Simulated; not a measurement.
# IrRb2Gd6, r2SCAN: a self-consistent calculation at fixed positions

Program: an electronic-structure code (development build), plane waves with its own PAW datasets. The cell is disordered. It was generated, and needn't be a real material.

## Input

Lengths are in Å, energies in eV and positions fractional. Keys for the starting density, mixing and convergence are left out.

```yaml
crystal:
  lattice:
    - [6.1792, 0.103074, 0.41775]
    - [0.254952, 6.188828, -0.206187]
    - [-0.03972, 0.671842, 7.301335]
  atoms:
    - { symbol: Ir, position: [0.589896, 0.327738, 0.178321] }
    - { symbol: Rb, position: [0.034115, 0.163277, 0.326225] }
    - { symbol: Rb, position: [0.213994, 0.408387, 0.910064] }
    - { symbol: Gd, position: [0.154305, 0.939822, 0.72994] }
    - { symbol: Gd, position: [0.692816, 0.16514, 0.823059] }
    - { symbol: Gd, position: [0.381881, 0.836154, 0.100648] }
    - { symbol: Gd, position: [0.745718, 0.660991, 0.815585] }
    - { symbol: Gd, position: [0.91157, 0.676053, 0.216413] }
    - { symbol: Gd, position: [0.577293, 0.938945, 0.470104] }
kpoints:
  mp_grid: { grid: [3, 3, 3], shift: [0.5, 0.5, 0.0] }
magnetization:
  spin_polarized: false
scf:
  occupations: { method: fermi_dirac }
  lower_state_search: standard
hamiltonian:
  pseudopotentials: { kind: paw }
  xc: r2scan
basis:
  ecutwfc: 500
```

## Result

- Free energy: -74527.3014 eV per cell, -8280.8113 eV per atom (its zero depends on the PAW datasets)
- Valence electrons: 143
- Spin: not polarised

Electrons near each atom are the smooth valence density's integral over a sphere (radii in Å: Ir 1.40, Rb 1.40, Gd 1.40). The spheres may overlap, only waves up to 11 Å⁻¹ are summed, and the values aren't ionic charges.

| Atom | Electrons |
|---|---|
| Ir 1 | 15.82 |
| Rb 2 | 7.58 |
| Rb 3 | 7.61 |
| Gd 4 | 16.01 |
| Gd 5 | 16.04 |
| Gd 6 | 16.01 |
| Gd 7 | 16.05 |
| Gd 8 | 15.97 |
| Gd 9 | 16.01 |

Long-wave Fourier components of the smooth valence density, as its integral over the cell times exp(-iG·r), in electrons:

| h k l | d, Å | Re | Im |
|---|---|---|---|
| 0 0 1 | 7.307 | 21.9 | 0.23 |
| 0 1 0 | 6.179 | 20.1 | 15.1 |
| 1 0 0 | 6.173 | -13.2 | 21.7 |
| 1 0 1 | 4.862 | -5.33 | 4.85 |
| 0 1 1 | 4.851 | -17.3 | 12.6 |
| 0 1 -1 | 4.595 | -19.2 | -11.8 |
| 1 0 -1 | 4.582 | -2.02 | -6.43 |
| 1 1 0 | 4.485 | -4.65 | -4.12 |
| 1 -1 0 | 4.258 | -13.9 | -20.1 |
| 1 1 1 | 3.973 | 13.8 | 6.70 |
| 1 1 -1 | 3.688 | 7.58 | -5.19 |
| 1 -1 1 | 3.685 | -6.01 | -4.41 |
| 1 -1 -1 | 3.673 | -1.04 | -19.2 |
| 0 0 2 | 3.653 | -31.5 | 2.92 |

This state isn't known to be the ground state.
